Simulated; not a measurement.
# LaPt2Si2, r2SCAN: a self-consistent calculation at fixed positions

Program: an electronic-structure code (development build), plane waves with its own PAW datasets. The cell is a known structure type with other elements put in, at an estimated volume. It was generated, and needn't be a real material.

## Input

Lengths are in Å, energies in eV and positions fractional. Keys for the starting density, mixing and convergence are left out.

```yaml
crystal:
  lattice:
    - [0.0, 4.277158, 0.0]
    - [4.277158, 0.0, 0.0]
    - [2.138579, 2.138579, -4.931805]
  atoms:
    - { symbol: La, position: [0.0, 0.0, 0.0] }
    - { symbol: Pt, position: [0.75, 0.25, 0.5] }
    - { symbol: Pt, position: [0.25, 0.75, 0.5] }
    - { symbol: Si, position: [0.375, 0.375, 0.25] }
    - { symbol: Si, position: [0.625, 0.625, 0.75] }
kpoints:
  mp_grid: { grid: [5, 5, 4], shift: [0.0, 0.0, 0.0] }
magnetization:
  spin_polarized: false
scf:
  occupations: { method: fermi_dirac }
  lower_state_search: "off"
hamiltonian:
  pseudopotentials: { kind: paw }
  xc: r2scan
basis:
  ecutwfc: 500
```

## Result

- Free energy: -32621.8345 eV per cell, -6524.3669 eV per atom (its zero depends on the PAW datasets)
- Energy extrapolated to zero smearing: -32621.7923 eV per cell
- Valence electrons: 55
- k-points at the start of the run: 33
- Spin: not polarised

Electrons near each atom are the smooth valence density's integral over a sphere (radii in Å: La 1.40, Pt 1.40, Si 1.40). The spheres may overlap, only waves up to 11 Å⁻¹ are summed, and the values aren't ionic charges.

| Atom | Electrons |
|---|---|
| La 1 | 8.22 |
| Pt 2 | 17.26 |
| Pt 3 | 17.26 |
| Si 4 | 3.74 |
| Si 5 | 3.74 |

Long-wave Fourier components of the smooth valence density, as its integral over the cell times exp(-iG·r), in electrons:

| h k l | d, Å | Re | Im |
|---|---|---|---|
| 0 0 1 | 4.932 | -22.3 | 0.00 |
| 0 1 0 | 3.924 | 3.12 | 0.00 |
| 0 1 1 | 3.924 | 3.12 | 0.00 |
| 1 0 0 | 3.924 | 3.12 | 0.00 |
| 1 0 1 | 3.924 | 3.12 | 0.00 |
| 1 1 1 | 3.024 | -15.8 | 0.00 |
| 1 -1 0 | 3.024 | -15.8 | 0.00 |
| 0 1 2 | 2.607 | 3.88 | 0.00 |
| 0 1 -1 | 2.607 | 3.88 | 0.00 |
| 1 0 2 | 2.607 | 3.88 | 0.00 |
| 1 0 -1 | 2.607 | 3.88 | 0.00 |
| 1 1 0 | 2.578 | 21.5 | 0.00 |
| 1 1 2 | 2.578 | 21.5 | 0.00 |
| 1 -1 1 | 2.578 | 21.5 | 0.00 |

This state isn't known to be the ground state.
